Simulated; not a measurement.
# CH4, PBE: a self-consistent calculation at fixed positions

Program: an electronic-structure code (development build), plane waves with its own PAW datasets. The system is an isolated atom, molecule or cluster in a periodic box.

## Input

Lengths are in Å, energies in eV and positions fractional. Keys for the starting density, mixing and convergence are left out.

```yaml
crystal:
  lattice:
    - [8.59727, 0.0, 0.0]
    - [0.0, 8.625458, 0.0]
    - [0.0, 0.0, 8.355221]
  atoms:
    - { symbol: C, position: [0.497918323, 0.49739429, 0.496324846] }
    - { symbol: H, position: [0.460702152, 0.411503504, 0.425929156] }
    - { symbol: H, position: [0.587147299, 0.458003593, 0.57518702] }
    - { symbol: H, position: [0.558017412, 0.588496496, 0.42481298] }
    - { symbol: H, position: [0.412852701, 0.554056092, 0.560102196] }
kpoints:
  mp_grid: { grid: [1, 1, 1], shift: [0.0, 0.0, 0.0] }
magnetization:
  spin_polarized: false
scf:
  occupations: { method: fermi_dirac }
  lower_state_search: "off"
hamiltonian:
  pseudopotentials: { kind: paw }
  xc: pbe
basis:
  ecutwfc: 420
```

## Result

- Free energy: -315.3935 eV per cell, -63.0787 eV per atom (its zero depends on the PAW datasets)
- Energy extrapolated to zero smearing: -315.3935 eV per cell
- Valence electrons: 8
- k-points at the start of the run: 1
- Spin: not polarised

Electrons near each atom are the smooth valence density's integral over a sphere (radii in Å: C 1.06, H 0.66). The spheres may overlap, only waves up to 11 Å⁻¹ are summed, and the values aren't ionic charges.

| Atom | Electrons |
|---|---|
| C 1 | 4.78 |
| H 2 | 0.99 |
| H 3 | 0.90 |
| H 4 | 0.84 |
| H 5 | 0.95 |

Long-wave Fourier components of the smooth valence density, as its integral over the cell times exp(-iG·r), in electrons:

| h k l | d, Å | Re | Im |
|---|---|---|---|
| 0 1 0 | 8.626 | -7.19 | 0.00 |
| 1 0 0 | 8.597 | -7.19 | 0.05 |
| 0 0 1 | 8.355 | -7.15 | -0.16 |
| 1 1 0 | 6.089 | 6.46 | -0.03 |
| 1 -1 0 | 6.089 | 6.48 | -0.06 |
| 0 1 1 | 6.001 | 6.46 | 0.07 |
| 0 1 -1 | 6.001 | 6.44 | -0.08 |
| 1 0 1 | 5.992 | 6.45 | 0.19 |
| 1 0 -1 | 5.992 | 6.44 | -0.24 |
| 1 1 1 | 4.921 | -5.82 | 0.07 |
| 1 1 -1 | 4.921 | -5.81 | -0.07 |
| 1 -1 1 | 4.921 | -5.82 | -0.29 |
| 1 -1 -1 | 4.921 | -5.82 | 0.36 |
| 0 2 0 | 4.313 | 5.23 | 0.01 |

This state isn't known to be the ground state.
